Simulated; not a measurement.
# Se4Ge4, LDA with spin-orbit coupling: a self-consistent calculation at fixed positions

Program: an electronic-structure code (development build), plane waves with its own PAW datasets. The cell is a known structure type with other elements put in, at an estimated volume, with no exact symmetry. It was generated, and needn't be a real material.

## Input

Lengths are in Å, energies in eV and positions fractional. Keys for the starting density, mixing and convergence are left out.

```yaml
crystal:
  lattice:
    - [11.19501125, -0.06567589, -0.34520336]
    - [-0.02284698, 3.84167351, 0.03324515]
    - [-0.1415929, 0.03919876, 4.42063487]
  atoms:
    - { symbol: Se, position: [0.848945, 0.219614, 0.486128] }
    - { symbol: Se, position: [0.647029, 0.750231, 0.981618] }
    - { symbol: Se, position: [0.353937, 0.256009, 0.011639] }
    - { symbol: Se, position: [0.155683, 0.743537, 0.492406] }
    - { symbol: Ge, position: [0.126961, 0.244735, 0.12986] }
    - { symbol: Ge, position: [0.388264, 0.746961, 0.6364] }
    - { symbol: Ge, position: [0.625252, 0.245206, 0.383452] }
    - { symbol: Ge, position: [0.880818, 0.759053, 0.871522] }
kpoints:
  mp_grid: { grid: [2, 5, 4], shift: [0.0, 0.5, 0.0] }
magnetization:
  noncollinear: true
  spin_orbit: true
scf:
  occupations: { method: fermi_dirac }
hamiltonian:
  pseudopotentials: { kind: paw_fr }
  xc: lda
basis:
  ecutwfc: 420
```

## Result

- Free energy: -38398.2576 eV per cell, -4799.7822 eV per atom (its zero depends on the PAW datasets)
- Energy extrapolated to zero smearing: -38398.2537 eV per cell
- Valence electrons: 120
- k-points at the start of the run: 22
- Spin: spinor wavefunctions, with every site's spin moment under 0.01 μB

Electrons near each atom are the smooth valence density's integral over a sphere (radii in Å: Se 1.40, Ge 1.40). The spheres may overlap, only waves up to 11 Å⁻¹ are summed, and the values aren't ionic charges.

| Atom | Electrons |
|---|---|
| Se 1 | 15.05 |
| Se 2 | 14.99 |
| Se 3 | 15.01 |
| Se 4 | 15.04 |
| Ge 5 | 12.71 |
| Ge 6 | 12.65 |
| Ge 7 | 12.66 |
| Ge 8 | 12.64 |

Long-wave Fourier components of the smooth valence density, as its integral over the cell times exp(-iG·r), in electrons:

| h k l | d, Å | Re | Im |
|---|---|---|---|
| 1 0 0 | 11.178 | -1.60 | 0.17 |
| 2 0 0 | 5.589 | -14.7 | 0.11 |
| 0 0 1 | 4.414 | -0.26 | -0.30 |
| 1 0 -1 | 4.196 | -5.55 | 1.12 |
| 1 0 1 | 4.020 | -9.54 | -3.34 |
| 0 1 0 | 3.841 | 2.49 | 0.20 |
| 3 0 0 | 3.726 | -2.42 | 0.21 |
| 1 -1 0 | 3.645 | 1.93 | 3.55 |
| 1 1 0 | 3.620 | 1.92 | 2.79 |
| 2 0 -1 | 3.574 | 28.5 | -1.55 |
| 2 0 1 | 3.363 | -25.4 | 3.29 |
| 2 -1 0 | 3.182 | -3.65 | -0.05 |
| 2 1 0 | 3.149 | 2.76 | 3.57 |
| 3 0 -1 | 2.939 | 23.6 | -1.80 |

This state isn't known to be the ground state.
